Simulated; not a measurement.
# O2H2Fe, a composed functional: a self-consistent calculation at fixed positions

Program: an electronic-structure code (development build), plane waves with its own PAW datasets. The cell is a known structure type with other elements put in, at an estimated volume. It was generated, and needn't be a real material.

## Input

Lengths are in Å, energies in eV and positions fractional. Keys for the starting density, mixing and convergence are left out.

```yaml
crystal:
  lattice:
    - [3.22023793, 0.0, 0.0]
    - [-1.61011847, 2.78881182, 0.0]
    - [0.0, 0.0, 4.40640491]
  atoms:
    - { symbol: O, position: [0.3333, 0.6667, 0.7659] }
    - { symbol: O, position: [0.6667, 0.3333, 0.2341] }
    - { symbol: H, position: [0.3333, 0.6667, 0.5715] }
    - { symbol: H, position: [0.6667, 0.3333, 0.4285] }
    - { symbol: Fe, position: [0.0, 0.0, 0.0] }
kpoints:
  mp_grid: { grid: [6, 6, 4], shift: [0.0, 0.0, 0.0] }
magnetization:
  spin_polarized: false
scf:
  occupations: { method: cold, width: 0.1301 }
  lower_state_search: "off"
hamiltonian:
  pseudopotentials: { kind: paw }
  xc: { exchange: { pbe: 0.24, b88: 0.76 }, correlation: lyp }
basis:
  ecutwfc: 420
```

## Result

- Free energy: -5654.4650 eV per cell, -1130.8930 eV per atom (its zero depends on the PAW datasets)
- Energy extrapolated to zero smearing: -5654.4650 eV per cell
- Valence electrons: 30
- k-points at the start of the run: 47
- Spin: not polarised

Electrons near each atom are the smooth valence density's integral over a sphere (radii in Å: O 0.95, H 0.66, Fe 1.40). The spheres may overlap, only waves up to 11 Å⁻¹ are summed, and the values aren't ionic charges.

| Atom | Electrons |
|---|---|
| O 1 | 5.95 |
| O 2 | 5.95 |
| H 3 | 1.40 |
| H 4 | 1.40 |
| Fe 5 | 15.60 |

Long-wave Fourier components of the smooth valence density, as its integral over the cell times exp(-iG·r), in electrons:

| h k l | d, Å | Re | Im |
|---|---|---|---|
| 0 0 1 | 4.406 | 13.2 | 0.00 |
| 0 1 0 | 2.789 | 6.21 | 0.00 |
| 1 0 0 | 2.789 | 6.21 | 0.00 |
| 1 -1 0 | 2.789 | 6.20 | 0.00 |
| 1 0 1 | 2.357 | 16.5 | 0.00 |
| 1 0 -1 | 2.357 | 3.05 | 0.00 |
| 0 1 1 | 2.357 | 3.05 | 0.00 |
| 0 1 -1 | 2.357 | 16.5 | 0.00 |
| 1 -1 1 | 2.357 | 3.05 | 0.00 |
| 1 -1 -1 | 2.357 | 16.5 | 0.00 |
| 0 0 2 | 2.203 | 2.78 | 0.00 |
| 1 0 2 | 1.729 | 9.76 | 0.00 |
| 1 0 -2 | 1.729 | 9.11 | 0.00 |
| 0 1 2 | 1.729 | 9.11 | 0.00 |

This state isn't known to be the ground state.
